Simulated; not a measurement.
# O3Sn2K2, PBE: a self-consistent calculation at fixed positions

Program: an electronic-structure code (development build), plane waves with its own PAW datasets. The cell matches entry 1527186 of the Crystallography Open Database, at 0.981 times its volume per atom.

## Input

Lengths are in Å, energies in eV and positions fractional. Keys for the starting density, mixing and convergence are left out.

```yaml
crystal:
  lattice:
    - [2.980987, 1.721074, 4.744612]
    - [-2.980987, 1.721074, 4.744612]
    - [0.0, -3.442148, 4.744612]
  atoms:
    - { symbol: O, position: [0.0, 0.0, 0.5] }
    - { symbol: O, position: [0.5, 0.0, 0.0] }
    - { symbol: O, position: [0.0, 0.5, 0.0] }
    - { symbol: Sn, position: [0.24013, 0.24013, 0.24013] }
    - { symbol: Sn, position: [0.75987, 0.75987, 0.75987] }
    - { symbol: K, position: [0.0, 0.0, 0.0] }
    - { symbol: K, position: [0.5, 0.5, 0.5] }
kpoints:
  mp_grid: { grid: [4, 4, 4], shift: [0.0, 0.0, 0.0] }
magnetization:
  spin_polarized: false
scf:
  occupations: { method: fermi_dirac }
  lower_state_search: "off"
hamiltonian:
  pseudopotentials: { kind: paw }
  xc: pbe
basis:
  ecutwfc: 420
```

## Result

- Free energy: -16828.7290 eV per cell, -2404.1041 eV per atom (its zero depends on the PAW datasets)
- Energy extrapolated to zero smearing: -16828.7288 eV per cell
- Valence electrons: 64
- k-points at the start of the run: 13
- Spin: not polarised

Electrons near each atom are the smooth valence density's integral over a sphere (radii in Å: O 0.95, Sn 1.40, K 1.40). The spheres may overlap, only waves up to 11 Å⁻¹ are summed, and the values aren't ionic charges.

| Atom | Electrons |
|---|---|
| O 1 | 5.72 |
| O 2 | 5.72 |
| O 3 | 5.72 |
| Sn 4 | 12.59 |
| Sn 5 | 12.59 |
| K 6 | 7.85 |
| K 7 | 7.84 |

Long-wave Fourier components of the smooth valence density, as its integral over the cell times exp(-iG·r), in electrons:

| h k l | d, Å | Re | Im |
|---|---|---|---|
| 1 0 0 | 4.854 | 6.79 | 0.00 |
| 0 0 1 | 4.854 | 6.79 | 0.00 |
| 0 1 0 | 4.854 | 6.79 | 0.00 |
| 1 1 1 | 4.745 | -20.3 | 0.00 |
| 1 0 1 | 4.179 | -12.7 | 0.00 |
| 0 1 1 | 4.179 | -12.7 | 0.00 |
| 1 1 0 | 4.179 | -12.7 | 0.00 |
| 1 -1 0 | 2.981 | 21.7 | 0.00 |
| 0 1 -1 | 2.981 | 21.7 | 0.00 |
| 1 0 -1 | 2.981 | 21.7 | 0.00 |
| 2 1 1 | 2.930 | 20.7 | 0.00 |
| 1 1 2 | 2.930 | 20.7 | 0.00 |
| 1 2 1 | 2.930 | 20.7 | 0.00 |
| 1 -1 1 | 2.540 | -11.2 | 0.00 |

This state isn't known to be the ground state.
